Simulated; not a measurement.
# AsSiO4, r2SCAN with spin-orbit coupling: a self-consistent calculation at fixed positions

Program: an electronic-structure code (development build), plane waves with its own PAW datasets. The cell is a known structure type with other elements put in, then strained and with its atoms displaced. It was generated, and needn't be a real material.

## Input

Lengths are in Å, energies in eV and positions fractional. Keys for the starting density, mixing and convergence are left out.

```yaml
crystal:
  lattice:
    - [-0.052793, 4.784703, -0.006719]
    - [4.850053, -0.052793, 0.025583]
    - [2.37913, 2.371076, -3.531779]
  atoms:
    - { symbol: As, position: [0.993627, 0.004671, 0.994814] }
    - { symbol: Si, position: [0.794423, 0.236049, 0.511338] }
    - { symbol: O, position: [0.43456, 0.319012, 0.68057] }
    - { symbol: O, position: [0.72146, 0.166365, 0.204597] }
    - { symbol: O, position: [0.891433, 0.988685, 0.722415] }
    - { symbol: O, position: [0.023471, 0.589451, 0.27895] }
kpoints:
  mp_grid: { grid: [5, 5, 5], shift: [0.0, 0.0, 0.0] }
magnetization:
  noncollinear: true
  spin_orbit: true
scf:
  occupations: { method: fermi_dirac }
hamiltonian:
  pseudopotentials: { kind: paw_fr }
  xc: r2scan
basis:
  ecutwfc: 500
```

## Result

- Free energy: -7772.0333 eV per cell, -1295.3389 eV per atom (its zero depends on the PAW datasets)
- Energy extrapolated to zero smearing: -7771.9825 eV per cell
- Valence electrons: 43
- k-points at the start of the run: 63
- Spin: spinor wavefunctions, with every site's spin moment under 0.01 μB

Electrons near each atom are the smooth valence density's integral over a sphere (radii in Å: As 1.40, Si 1.40, O 0.95). The spheres may overlap, only waves up to 11 Å⁻¹ are summed, and the values aren't ionic charges.

| Atom | Electrons |
|---|---|
| As 1 | 15.91 |
| Si 2 | 8.04 |
| O 3 | 5.80 |
| O 4 | 5.83 |
| O 5 | 6.19 |
| O 6 | 5.96 |

Long-wave Fourier components of the smooth valence density, as its integral over the cell times exp(-iG·r), in electrons:

| h k l | d, Å | Re | Im |
|---|---|---|---|
| 0 1 0 | 4.021 | 12.6 | -8.01 |
| 0 1 1 | 3.981 | 15.2 | 6.70 |
| 1 0 1 | 3.969 | 13.6 | -3.40 |
| 1 0 0 | 3.959 | 15.1 | 7.41 |
| 0 0 1 | 3.541 | 6.95 | 0.12 |
| 1 -1 0 | 3.443 | 7.97 | 0.36 |
| 1 1 1 | 3.369 | 8.84 | 2.12 |
| 1 -1 1 | 2.481 | 6.73 | 14.9 |
| 1 -1 -1 | 2.457 | 7.04 | -11.3 |
| 1 1 0 | 2.447 | 11.9 | 11.5 |
| 1 1 2 | 2.434 | 10.7 | -12.7 |
| 0 2 1 | 2.425 | -1.16 | -0.17 |
| 2 0 1 | 2.392 | -2.69 | 1.55 |
| 0 1 -1 | 2.131 | 7.04 | -3.49 |

A later search on this cell and these settings reached a lower state, so the state above isn't the ground state.
